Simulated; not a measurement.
# Be4Cu4H, a composed functional +U: a self-consistent calculation at fixed positions

Program: an electronic-structure code (development build), plane waves with its own PAW datasets. The cell is a crystal's, with a point defect. It was generated, and needn't be a real material.

## Input

Lengths are in Å, energies in eV and positions fractional. Keys for the starting density, mixing and convergence are left out.

```yaml
crystal:
  lattice:
    - [5.44229, 2.708585, 0.012259]
    - [-0.006724, 5.430618, 0.006484]
    - [0.004508, 0.003242, 2.72266]
  atoms:
    - { symbol: Be, position: [0.019354, 0.988722, 0.016616] }
    - { symbol: Be, position: [0.006734, 0.512328, 0.047501] }
    - { symbol: Be, position: [0.539359, 0.212201, 0.025882] }
    - { symbol: Be, position: [0.494647, 0.755825, 0.985013] }
    - { symbol: Cu, position: [0.223792, 0.11722, 0.50481] }
    - { symbol: Cu, position: [0.243617, 0.634023, 0.530073] }
    - { symbol: Cu, position: [0.753492, 0.37244, 0.488028] }
    - { symbol: Cu, position: [0.744397, 0.884118, 0.501637] }
    - { symbol: H, position: [0.98598, 0.985189, 0.551643] }
kpoints:
  mp_grid: { grid: [4, 4, 7], shift: [0.5, 0.5, 0.0] }
magnetization:
  spin_polarized: false
scf:
  occupations: { method: fermi_dirac }
  lower_state_search: "off"
hamiltonian:
  pseudopotentials: { kind: paw }
  xc: { exchange: r2scan, correlation: pbe }
  hubbard:
    projectors: all-electron-ortho-atomic
    sites: [{ species: Cu, l: d, u_eff: 5.27 }]
basis:
  ecutwfc: 500
```

## Result

- Free energy: -26908.4392 eV per cell, -2989.8266 eV per atom (its zero depends on the PAW datasets)
- Energy extrapolated to zero smearing: -26908.4114 eV per cell
- Valence electrons: 85
- k-points at the start of the run: 56
- Spin: not polarised

Electrons near each atom are the smooth valence density's integral over a sphere (radii in Å: Be 1.31, Cu 1.40, H 0.66). The spheres may overlap, only waves up to 11 Å⁻¹ are summed, and the values aren't ionic charges.

| Atom | Electrons |
|---|---|
| Be 1 | 2.91 |
| Be 2 | 2.09 |
| Be 3 | 2.12 |
| Be 4 | 2.06 |
| Cu 5 | 19.07 |
| Cu 6 | 19.03 |
| Cu 7 | 19.02 |
| Cu 8 | 19.14 |
| H 9 | 0.85 |

Eigenvalues of the Hubbard occupation matrices (for one spin):

- Cu 5 3d: 0.98 0.98 0.98 0.99 0.99
- Cu 6 3d: 0.98 0.98 0.98 0.99 0.99
- Cu 7 3d: 0.98 0.98 0.98 0.99 0.99
- Cu 8 3d: 0.98 0.98 0.98 0.99 0.99

Long-wave Fourier components of the smooth valence density, as the integral over the cell of the density times exp(-iG·r), in electrons:

| h k l | d, Å | Re | Im |
|---|---|---|---|
| 1 0 0 | 5.446 | 4.21 | 0.37 |
| 0 1 0 | 4.865 | 3.30 | 0.66 |
| 1 1 0 | 4.855 | 4.04 | -2.06 |
| 1 -1 0 | 3.022 | -0.93 | 1.46 |
| 2 1 0 | 3.015 | -1.99 | -4.58 |
| 2 0 0 | 2.723 | -52.7 | -6.32 |
| 0 0 1 | 2.723 | -54.3 | 2.11 |
| 1 2 0 | 2.715 | -52.9 | -1.47 |
| 1 0 1 | 2.438 | 0.78 | -0.19 |
| 0 2 0 | 2.432 | 1.52 | 0.04 |
| 1 0 -1 | 2.432 | -6.62 | -0.65 |
| 2 2 0 | 2.428 | -5.18 | -1.07 |
| 1 1 1 | 2.378 | -4.80 | 2.78 |
| 0 1 1 | 2.377 | -4.59 | -0.43 |

This state isn't known to be the ground state.
